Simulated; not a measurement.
# NbO6Ba2Tb, r2SCAN: a self-consistent calculation at fixed positions

Program: an electronic-structure code (development build), plane waves with its own PAW datasets. The cell is strained, with displaced atoms. It was generated, and needn't be a real material.

## Input

Lengths are in Å, energies in eV and positions fractional. Keys for the starting density, mixing and convergence are left out.

```yaml
crystal:
  lattice:
    - [0.025065, 5.869235, -0.062169]
    - [6.04042, 0.025065, -0.055816]
    - [3.072297, 2.991207, -4.184514]
  atoms:
    - { symbol: Nb, position: [0.500684, 0.505671, 0.994057] }
    - { symbol: O, position: [0.299629, 0.241805, 0.994604] }
    - { symbol: O, position: [0.242585, 0.708618, 0.002789] }
    - { symbol: O, position: [0.704085, 0.762505, 0.999373] }
    - { symbol: O, position: [0.760311, 0.298228, 0.985969] }
    - { symbol: Ba, position: [0.750314, 0.253232, 0.499056] }
    - { symbol: Ba, position: [0.254286, 0.751247, 0.49066] }
    - { symbol: O, position: [0.271386, 0.273019, 0.454217] }
    - { symbol: O, position: [0.724302, 0.72996, 0.550572] }
    - { symbol: Tb, position: [0.998048, 0.000825, 0.001256] }
kpoints:
  mp_grid: { grid: [4, 4, 5], shift: [0.5, 0.5, 0.5] }
magnetization:
  spin_polarized: false
scf:
  occupations: { method: cold, width: 0.1817 }
hamiltonian:
  pseudopotentials: { kind: paw }
  xc: r2scan
basis:
  ecutwfc: 500
```

## Result

- Free energy: -29872.4021 eV per cell, -2987.2402 eV per atom (its zero depends on the PAW datasets)
- Energy extrapolated to zero smearing: -29872.4021 eV per cell
- Valence electrons: 88
- k-points at the start of the run: 40
- Spin: not polarised

Electrons near each atom are the smooth valence density's integral over a sphere (radii in Å: Nb 1.40, O 0.95, Ba 1.40, Tb 1.40). The spheres may overlap, only waves up to 11 Å⁻¹ are summed, and the values aren't ionic charges.

| Atom | Electrons |
|---|---|
| Nb 1 | 12.58 |
| O 2 | 5.77 |
| O 3 | 5.79 |
| O 4 | 5.77 |
| O 5 | 5.78 |
| Ba 6 | 7.37 |
| Ba 7 | 7.38 |
| O 8 | 5.81 |
| O 9 | 5.85 |
| Tb 10 | 17.00 |

Long-wave Fourier components of the smooth valence density, as the integral over the cell of the density times exp(-iG·r), in electrons:

| h k l | d, Å | Re | Im |
|---|---|---|---|
| 0 1 1 | 4.917 | 2.50 | -0.18 |
| 0 1 0 | 4.830 | 1.64 | 0.30 |
| 1 0 1 | 4.830 | 0.58 | -0.24 |
| 1 0 0 | 4.734 | 1.12 | 0.22 |
| 1 1 1 | 4.226 | 22.5 | -0.08 |
| 1 -1 0 | 4.192 | 22.2 | 0.66 |
| 0 0 1 | 4.124 | 23.1 | 0.60 |
| 0 2 1 | 3.020 | 17.3 | -0.59 |
| 1 1 2 | 2.994 | 16.2 | 0.84 |
| 1 -1 1 | 2.943 | 15.6 | 0.46 |
| 1 -1 -1 | 2.937 | 15.3 | -0.23 |
| 2 0 1 | 2.934 | 16.9 | 0.39 |
| 1 1 0 | 2.911 | 15.3 | -0.44 |
| 1 2 2 | 2.581 | -0.02 | -0.17 |

This state isn't known to be the ground state. Spin polarisation was switched off, and a magnetic state may lie much lower.
